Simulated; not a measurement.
# Y2As4Ni2, r2SCAN: a self-consistent calculation at fixed positions

Program: an electronic-structure code (development build), plane waves with its own PAW datasets. The cell is a known structure type with other elements put in, then strained and with its atoms displaced. It was generated, and needn't be a real material.

## Input

Lengths are in Å, energies in eV and positions fractional. Keys for the starting density, mixing and convergence are left out.

```yaml
crystal:
  lattice:
    - [3.85575, 0.017276, -8.8e-05]
    - [0.017276, 3.898664, -0.011927]
    - [-0.000222, -0.030313, 9.84017]
  atoms:
    - { symbol: "Y", position: [0.289053, 0.245949, 0.22698] }
    - { symbol: "Y", position: [0.765698, 0.754889, 0.774424] }
    - { symbol: As, position: [0.766974, 0.237446, 0.990975] }
    - { symbol: As, position: [0.249845, 0.805019, 0.000649] }
    - { symbol: As, position: [0.713419, 0.792506, 0.334994] }
    - { symbol: As, position: [0.225468, 0.261332, 0.675078] }
    - { symbol: Ni, position: [0.774793, 0.192281, 0.504834] }
    - { symbol: Ni, position: [0.196454, 0.777619, 0.510504] }
kpoints:
  mp_grid: { grid: [5, 5, 2], shift: [0.5, 0.0, 0.5] }
magnetization:
  spin_polarized: false
scf:
  occupations: { method: fermi_dirac }
  lower_state_search: "off"
hamiltonian:
  pseudopotentials: { kind: paw }
  xc: r2scan
basis:
  ecutwfc: 500
```

## Result

- Free energy: -38874.4991 eV per cell, -4859.3124 eV per atom (its zero depends on the PAW datasets)
- Energy extrapolated to zero smearing: -38874.3770 eV per cell
- Valence electrons: 118
- k-points at the start of the run: 25
- Spin: not polarised

Electrons near each atom are the smooth valence density's integral over a sphere (radii in Å: Y 1.40, As 1.40, Ni 1.38). The spheres may overlap, only waves up to 11 Å⁻¹ are summed, and the values aren't ionic charges.

| Atom | Electrons |
|---|---|
| Y 1 | 8.95 |
| Y 2 | 8.96 |
| As 3 | 14.20 |
| As 4 | 14.21 |
| As 5 | 14.36 |
| As 6 | 14.34 |
| Ni 7 | 17.71 |
| Ni 8 | 17.62 |

Long-wave Fourier components of the smooth valence density, as its integral over the cell times exp(-iG·r), in electrons:

| h k l | d, Å | Re | Im |
|---|---|---|---|
| 0 0 1 | 9.840 | -17.1 | 2.87 |
| 0 0 2 | 4.920 | 28.4 | -0.76 |
| 0 1 0 | 3.898 | 15.5 | -0.25 |
| 1 0 0 | 3.856 | 6.74 | 0.64 |
| 0 1 -1 | 3.632 | -11.2 | 1.20 |
| 0 1 1 | 3.617 | 2.76 | -4.61 |
| 1 0 -1 | 3.590 | -12.4 | -7.60 |
| 1 0 1 | 3.590 | 1.30 | 5.18 |
| 0 0 3 | 3.280 | 9.12 | 3.79 |
| 0 1 -2 | 3.065 | 28.1 | -1.04 |
| 0 1 2 | 3.046 | -7.38 | 3.75 |
| 1 0 -2 | 3.035 | 30.6 | 5.01 |
| 1 0 2 | 3.035 | -13.3 | -1.80 |
| 1 1 0 | 2.754 | 15.9 | 2.54 |

This state isn't known to be the ground state.
